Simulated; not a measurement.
# Pt2Cu2S4, PBE +U: a self-consistent calculation at fixed positions

Program: an electronic-structure code (development build), plane waves with its own PAW datasets. The cell is a known structure type with other elements put in, at an estimated volume. It was generated, and needn't be a real material.

## Input

Lengths are in Å, energies in eV and positions fractional. Keys for the starting density, mixing and convergence are left out.

```yaml
crystal:
  lattice:
    - [0.0, 5.60583199, 0.0]
    - [5.60583199, 0.0, 0.0]
    - [2.80291599, 2.80291599, -5.01494976]
  atoms:
    - { symbol: Pt, position: [0.0, 0.0, 0.0] }
    - { symbol: Pt, position: [0.75, 0.25, 0.5] }
    - { symbol: Cu, position: [0.5, 0.5, 0.0], spin: 1, spin_axis: [0.10221, 0.94687, 0.30493] }
    - { symbol: Cu, position: [0.25, 0.75, 0.5], spin: 1, spin_axis: [0.89233, -0.37527, 0.25082] }
    - { symbol: S, position: [0.375, 0.429, 0.75] }
    - { symbol: S, position: [0.571, 0.125, 0.25] }
    - { symbol: S, position: [0.875, 0.821, 0.75] }
    - { symbol: S, position: [0.179, 0.625, 0.25] }
kpoints:
  mp_grid: { grid: [4, 4, 4], shift: [0.0, 0.0, 0.5] }
magnetization:
  noncollinear: true
  spin_orbit: false
scf:
  occupations: { method: fermi_dirac }
hamiltonian:
  pseudopotentials: { kind: paw }
  xc: pbe
  hubbard:
    projectors: all-electron-ortho-atomic
    sites: [{ species: Cu, l: d, u_eff: 1.54 }]
basis:
  ecutwfc: 420
```

## Result

- Free energy: -41903.5224 eV per cell, -5237.9403 eV per atom (its zero depends on the PAW datasets)
- Energy extrapolated to zero smearing: -41903.4018 eV per cell
- Valence electrons: 98
- k-points at the start of the run: 64
- Spin: spinor wavefunctions, with every site's spin moment under 0.01 μB

Electrons near each atom are the smooth valence density's integral over a sphere (radii in Å: Pt 1.40, Cu 1.40, S 1.32). The spheres may overlap, only waves up to 11 Å⁻¹ are summed, and the values aren't ionic charges.

| Atom | Electrons |
|---|---|
| Pt 1 | 16.71 |
| Pt 2 | 16.71 |
| Cu 3 | 19.18 |
| Cu 4 | 19.18 |
| S 5 | 5.40 |
| S 6 | 5.40 |
| S 7 | 5.40 |
| S 8 | 5.40 |

Eigenvalues of the Hubbard occupation matrices (spin and orbital together):

- Cu 3 3d: 0.95 0.95 0.95 0.95 0.96 0.96 0.98 0.98 0.98 0.98
- Cu 4 3d: 0.95 0.95 0.95 0.95 0.96 0.96 0.98 0.98 0.98 0.98

Long-wave Fourier components of the smooth valence density, as its integral over the cell times exp(-iG·r), in electrons:

| h k l | d, Å | Re | Im |
|---|---|---|---|
| 0 1 0 | 4.893 | -4.36 | 4.36 |
| 1 0 0 | 4.893 | -4.36 | -4.36 |
| 0 1 1 | 4.893 | -4.36 | -4.36 |
| 1 0 1 | 4.893 | -4.36 | 4.36 |
| 1 1 0 | 3.110 | 51.8 | 10.2 |
| 1 -1 1 | 3.110 | 51.8 | 10.2 |
| 1 -1 -1 | 3.110 | 51.8 | -10.2 |
| 1 1 2 | 3.110 | 51.8 | -10.2 |
| 0 1 -1 | 2.871 | -2.80 | -2.80 |
| 1 0 -1 | 2.871 | -2.80 | 2.80 |
| 0 1 2 | 2.871 | -2.80 | 2.80 |
| 1 0 2 | 2.871 | -2.80 | -2.80 |
| 0 2 1 | 2.803 | 40.4 | 0.00 |
| 2 0 1 | 2.803 | 40.4 | 0.00 |

This state isn't known to be the ground state.
